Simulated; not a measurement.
# ReO5YSr2, PBE: a self-consistent calculation at fixed positions

Program: an electronic-structure code (development build), plane waves with its own PAW datasets. The cell is a crystal's, with a point defect. It was generated, and needn't be a real material.

## Input

Lengths are in Å, energies in eV and positions fractional. Keys for the starting density, mixing and convergence are left out.

```yaml
crystal:
  lattice:
    - [-0.018029, 4.140238, 4.064306]
    - [4.147216, -0.059946, 4.106222]
    - [4.12248, 4.157419, -0.035211]
  atoms:
    - { symbol: Re, position: [0.994744, 0.014035, 0.99668] }
    - { symbol: O, position: [0.746652, 0.249346, 0.251542] }
    - { symbol: O, position: [0.255511, 0.746181, 0.253517] }
    - { symbol: O, position: [0.251883, 0.754637, 0.746642] }
    - { symbol: O, position: [0.751946, 0.248405, 0.746656] }
    - { symbol: O, position: [0.245614, 0.254708, 0.75645] }
    - { symbol: "Y", position: [0.495707, 0.499747, 0.503966] }
    - { symbol: Sr, position: [0.245799, 0.257667, 0.248174] }
    - { symbol: Sr, position: [0.74817, 0.759292, 0.751157] }
kpoints:
  mp_grid: { grid: [4, 4, 4], shift: [0.0, 0.5, 0.5] }
magnetization:
  spin_polarized: false
scf:
  occupations: { method: fermi_dirac }
  lower_state_search: "off"
hamiltonian:
  pseudopotentials: { kind: paw }
  xc: pbe
basis:
  ecutwfc: 420
```

## Result

- Free energy: -24649.2620 eV per cell, -2738.8069 eV per atom (its zero depends on the PAW datasets)
- Energy extrapolated to zero smearing: -24649.1183 eV per cell
- Valence electrons: 76
- k-points at the start of the run: 32
- Spin: not polarised

Electrons near each atom are the smooth valence density's integral over a sphere (radii in Å: Re 1.40, O 0.95, Y 1.40, Sr 1.40). The spheres may overlap, only waves up to 11 Å⁻¹ are summed, and the values aren't ionic charges.

| Atom | Electrons |
|---|---|
| Re 1 | 13.65 |
| O 2 | 5.69 |
| O 3 | 5.67 |
| O 4 | 5.68 |
| O 5 | 5.69 |
| O 6 | 5.72 |
| Y 7 | 9.73 |
| Sr 8 | 7.98 |
| Sr 9 | 7.98 |

Long-wave Fourier components of the smooth valence density, as its integral over the cell times exp(-iG·r), in electrons:

| h k l | d, Å | Re | Im |
|---|---|---|---|
| 0 1 0 | 4.831 | 3.52 | -6.37 |
| 0 0 1 | 4.793 | 3.49 | 5.82 |
| 1 0 0 | 4.766 | 3.49 | -5.26 |
| 1 1 1 | 4.739 | 2.89 | -5.77 |
| 1 0 1 | 4.178 | 10.5 | 0.61 |
| 0 1 1 | 4.144 | 10.5 | -0.35 |
| 1 1 0 | 4.102 | 20.7 | 0.04 |
| 1 -1 0 | 2.957 | 8.84 | 2.23 |
| 0 1 -1 | 2.955 | 17.7 | -1.53 |
| 1 1 2 | 2.927 | 8.74 | -0.82 |
| 1 2 1 | 2.917 | 17.4 | -1.08 |
| 1 0 -1 | 2.913 | 17.4 | 0.10 |
| 2 1 1 | 2.900 | 17.3 | 0.47 |
| 1 -1 1 | 2.534 | 2.76 | 4.88 |

This state isn't known to be the ground state.
